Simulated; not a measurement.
# KScSe2, a composed functional: a self-consistent calculation at fixed positions

Program: an electronic-structure code (development build), plane waves with its own PAW datasets. The cell is a known structure type with other elements put in, then strained and with its atoms displaced. It was generated, and needn't be a real material.

## Input

Lengths are in Å, energies in eV and positions fractional. Keys for the starting density, mixing and convergence are left out.

```yaml
crystal:
  lattice:
    - [3.980133, 0.209992, 0.021131]
    - [-1.808208, 3.353846, 0.020863]
    - [-0.081093, -2.236944, 7.273174]
  atoms:
    - { symbol: K, position: [0.957005, 0.011806, 0.987259] }
    - { symbol: Sc, position: [0.505299, 0.970219, 0.477284] }
    - { symbol: Se, position: [0.260799, 0.509156, 0.703238] }
    - { symbol: Se, position: [0.751802, 0.473491, 0.303439] }
kpoints:
  mp_grid: { grid: [5, 5, 3], shift: [0.0, 0.0, 0.5] }
magnetization:
  spin_polarized: false
scf:
  occupations: { method: fermi_dirac }
  lower_state_search: "off"
hamiltonian:
  pseudopotentials: { kind: paw }
  xc: { exchange: { slater: 0.31, rpw86: 0.69 }, correlation: lyp }
basis:
  ecutwfc: 420
```

## Result

- Free energy: -14574.6350 eV per cell, -3643.6587 eV per atom (its zero depends on the PAW datasets)
- Energy extrapolated to zero smearing: -14574.6346 eV per cell
- Valence electrons: 52
- k-points at the start of the run: 38
- Spin: not polarised

Electrons near each atom are the smooth valence density's integral over a sphere (radii in Å: K 1.40, Sc 1.40, Se 1.40). The spheres may overlap, only waves up to 11 Å⁻¹ are summed, and the values aren't ionic charges.

| Atom | Electrons |
|---|---|
| K 1 | 7.90 |
| Sc 2 | 9.58 |
| Se 3 | 15.11 |
| Se 4 | 15.24 |

Long-wave Fourier components of the smooth valence density, as its integral over the cell times exp(-iG·r), in electrons:

| h k l | d, Å | Re | Im |
|---|---|---|---|
| 0 0 1 | 7.293 | -11.0 | -0.49 |
| 0 0 2 | 3.647 | -7.10 | 3.80 |
| 1 0 0 | 3.565 | -2.27 | 1.83 |
| 1 0 -1 | 3.404 | -9.99 | 0.25 |
| 0 1 -1 | 3.393 | 8.43 | -0.43 |
| 0 1 0 | 3.302 | -11.0 | -0.42 |
| 1 -1 0 | 3.253 | -3.33 | 3.47 |
| 1 -1 1 | 3.150 | -9.36 | 4.05 |
| 1 0 1 | 3.034 | 32.4 | 1.14 |
| 0 1 -2 | 2.891 | 26.5 | -0.18 |
| 1 -1 -1 | 2.820 | 30.6 | -2.35 |
| 1 0 -2 | 2.757 | 11.7 | 2.37 |
| 0 1 1 | 2.730 | 3.24 | -1.71 |
| 1 -1 2 | 2.628 | 11.2 | 0.02 |

This state isn't known to be the ground state.
